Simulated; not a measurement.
# B3Si6Ni18, a composed functional: a self-consistent calculation at fixed positions

Program: an electronic-structure code (development build), plane waves with its own PAW datasets. The cell is a slab in vacuum. It was generated, and needn't be a real material.

## Input

Lengths are in Å, energies in eV and positions fractional. Keys for the starting density, mixing and convergence are left out.

```yaml
crystal:
  lattice:
    - [2.991936, 0.0, 0.0]
    - [-0.047707, -6.301053, 0.0]
    - [0.0, 0.0, 31.69363978]
  atoms:
    - { symbol: B, position: [0.488762, 0.693017, 0.33193511] }
    - { symbol: B, position: [0.494108, 0.156449, 0.5046688] }
    - { symbol: B, position: [0.590542, 0.708207, 0.67099576] }
    - { symbol: Si, position: [0.004952, 0.18768, 0.38796068] }
    - { symbol: Si, position: [0.06032, 0.627798, 0.55664819] }
    - { symbol: Si, position: [0.173752, 0.220326, 0.7315062] }
    - { symbol: Si, position: [0.994182, 0.172727, 0.26868278] }
    - { symbol: Si, position: [0.07515, 0.707786, 0.44262374] }
    - { symbol: Si, position: [0.096452, 0.200151, 0.61430201] }
    - { symbol: Ni, position: [0.592493, 0.894508, 0.26819261] }
    - { symbol: Ni, position: [0.557526, 0.399327, 0.44235461] }
    - { symbol: Ni, position: [0.524785, 0.906286, 0.61001877] }
    - { symbol: Ni, position: [0.608997, 0.939223, 0.73180739] }
    - { symbol: Ni, position: [0.532826, 0.877755, 0.39446612] }
    - { symbol: Ni, position: [0.576622, 0.422087, 0.56735926] }
    - { symbol: Ni, position: [0.505039, 0.309805, 0.33153943] }
    - { symbol: Ni, position: [0.492013, 0.780754, 0.50541122] }
    - { symbol: Ni, position: [0.566278, 0.299125, 0.67399411] }
    - { symbol: Ni, position: [0.987009, 0.534075, 0.37881206] }
    - { symbol: Ni, position: [0.03561, 0.068523, 0.54653612] }
    - { symbol: Ni, position: [0.040921, 0.614529, 0.7160985] }
    - { symbol: Ni, position: [0.080996, 0.584339, 0.28519145] }
    - { symbol: Ni, position: [0.038126, 0.038096, 0.45890294] }
    - { symbol: Ni, position: [0.057948, 0.600036, 0.63216139] }
    - { symbol: Ni, position: [0.969154, 0.925326, 0.33667646] }
    - { symbol: Ni, position: [0.093523, 0.437344, 0.49953346] }
    - { symbol: Ni, position: [0.0861, 0.966093, 0.66811298] }
kpoints:
  mp_grid: { grid: [6, 3, 1], shift: [0.5, 0.0, 0.0] }
magnetization:
  spin_polarized: false
scf:
  occupations: { method: gaussian, width: 0.0846 }
  lower_state_search: "off"
hamiltonian:
  pseudopotentials: { kind: paw }
  xc: { exchange: rpw86, correlation: lda }
efield:
  axis: 3
  dipole_correction: true
basis:
  ecutwfc: 420
```

## Result

- Free energy: -110613.7549 eV per cell, -4096.8057 eV per atom (its zero depends on the PAW datasets)
- Energy extrapolated to zero smearing: -110613.7351 eV per cell
- Valence electrons: 357
- k-points at the start of the run: 9
- Spin: not polarised

Electrons near each atom are the smooth valence density's integral over a sphere (radii in Å: B 1.15, Si 1.40, Ni 1.38). The spheres may overlap, only waves up to 11 Å⁻¹ are summed, and the values aren't ionic charges.

| Atom | Electrons |
|---|---|
| B 1 | 2.83 |
| B 2 | 2.80 |
| B 3 | 2.92 |
| Si 4 | 3.77 |
| Si 5 | 4.50 |
| Si 6 | 3.50 |
| Si 7 | 3.36 |
| Si 8 | 3.92 |
| Si 9 | 3.82 |
| Ni 10 | 17.73 |
| Ni 11 | 17.82 |
| Ni 12 | 17.90 |
| Ni 13 | 17.71 |
| Ni 14 | 18.02 |
| Ni 15 | 18.27 |
| Ni 16 | 17.68 |
| Ni 17 | 17.86 |
| Ni 18 | 17.79 |
| Ni 19 | 17.95 |
| Ni 20 | 17.92 |
| Ni 21 | 17.61 |
| Ni 22 | 17.59 |
| Ni 23 | 17.94 |
| Ni 24 | 18.01 |
| Ni 25 | 18.04 |
| Ni 26 | 18.08 |
| Ni 27 | 18.14 |

Long-wave Fourier components of the smooth valence density, as its integral over the cell times exp(-iG·r), in electrons:

| h k l | d, Å | Re | Im |
|---|---|---|---|
| 0 0 1 | 31.694 | -224 | 4.16 |
| 0 0 2 | 15.847 | -6.73 | -2.47 |
| 0 0 3 | 10.565 | 77.5 | -2.91 |
| 0 0 4 | 7.923 | 6.88 | 4.92 |
| 0 0 5 | 6.339 | -58.7 | -1.03 |
| 0 1 0 | 6.301 | 9.81 | 27.8 |
| 0 1 1 | 6.180 | 3.85 | 1.72 |
| 0 1 -1 | 6.180 | -1.50 | -12.5 |
| 0 1 2 | 5.855 | -13.5 | -31.9 |
| 0 1 -2 | 5.855 | -13.4 | -20.2 |
| 0 1 3 | 5.412 | 1.89 | 19.4 |
| 0 1 -3 | 5.412 | 8.26 | 20.8 |
| 0 0 6 | 5.282 | 17.7 | -3.99 |
| 0 1 4 | 4.932 | 6.65 | 7.13 |

This state isn't known to be the ground state.
